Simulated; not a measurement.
# Si4O8, revPBE: a self-consistent calculation at fixed positions

Program: an electronic-structure code (development build), plane waves with its own PAW datasets. The cell is strained, with displaced atoms. It was generated, and needn't be a real material.

## Input

Lengths are in Å, energies in eV and positions fractional. Keys for the starting density, mixing and convergence are left out.

```yaml
crystal:
  lattice:
    - [5.04767, 0.107545, -0.105529]
    - [0.107545, 5.100788, -0.012782]
    - [-0.146974, -0.017802, 6.99803]
  atoms:
    - { symbol: Si, position: [0.30354, 0.257282, 0.996743] }
    - { symbol: Si, position: [0.191104, 0.78586, 0.231861] }
    - { symbol: Si, position: [0.69198, 0.724692, 0.507232] }
    - { symbol: Si, position: [0.803053, 0.223111, 0.753662] }
    - { symbol: O, position: [0.23432, 0.095264, 0.219391] }
    - { symbol: O, position: [0.415012, 0.722216, 0.424722] }
    - { symbol: O, position: [0.708136, 0.872862, 0.676798] }
    - { symbol: O, position: [0.616405, 0.241833, 0.93895] }
    - { symbol: O, position: [0.74165, 0.403267, 0.587121] }
    - { symbol: O, position: [0.899598, 0.748259, 0.32196] }
    - { symbol: O, position: [0.259694, 0.581109, 0.067061] }
    - { symbol: O, position: [0.114698, 0.230458, 0.846869] }
kpoints:
  mp_grid: { grid: [4, 4, 3], shift: [0.0, 0.0, 0.0] }
magnetization:
  spin_polarized: false
scf:
  occupations: { method: fermi_dirac }
  lower_state_search: "off"
hamiltonian:
  pseudopotentials: { kind: paw }
  xc: revpbe
basis:
  ecutwfc: 420
```

## Result

- Free energy: -7110.2914 eV per cell, -592.5243 eV per atom (its zero depends on the PAW datasets)
- Energy extrapolated to zero smearing: -7110.2914 eV per cell
- Valence electrons: 64
- k-points at the start of the run: 26
- Spin: not polarised

Electrons near each atom are the smooth valence density's integral over a sphere (radii in Å: Si 1.40, O 0.95). The spheres may overlap, only waves up to 11 Å⁻¹ are summed, and the values aren't ionic charges.

| Atom | Electrons |
|---|---|
| Si 1 | 7.28 |
| Si 2 | 6.89 |
| Si 3 | 8.35 |
| Si 4 | 6.60 |
| O 5 | 5.85 |
| O 6 | 6.03 |
| O 7 | 6.02 |
| O 8 | 5.95 |
| O 9 | 6.00 |
| O 10 | 5.91 |
| O 11 | 5.94 |
| O 12 | 6.13 |

Long-wave Fourier components of the smooth valence density, as its integral over the cell times exp(-iG·r), in electrons:

| h k l | d, Å | Re | Im |
|---|---|---|---|
| 0 0 1 | 6.993 | 0.14 | -0.71 |
| 0 1 0 | 5.097 | -0.67 | 0.48 |
| 1 0 0 | 5.041 | -1.88 | 0.37 |
| 1 0 -1 | 4.173 | 16.4 | -11.7 |
| 0 1 -1 | 4.127 | -12.5 | -15.0 |
| 0 1 1 | 4.112 | 13.2 | -15.7 |
| 1 0 1 | 4.011 | -12.8 | -15.2 |
| 1 1 0 | 3.662 | -0.22 | -1.99 |
| 1 -1 0 | 3.511 | 2.55 | 1.02 |
| 0 0 2 | 3.497 | -0.28 | 1.81 |
| 1 1 -1 | 3.289 | -0.28 | 9.89 |
| 1 1 1 | 3.201 | 2.39 | 7.54 |
| 1 -1 -1 | 3.172 | 5.94 | 1.99 |
| 1 -1 1 | 3.105 | -8.02 | -0.58 |

This state isn't known to be the ground state.
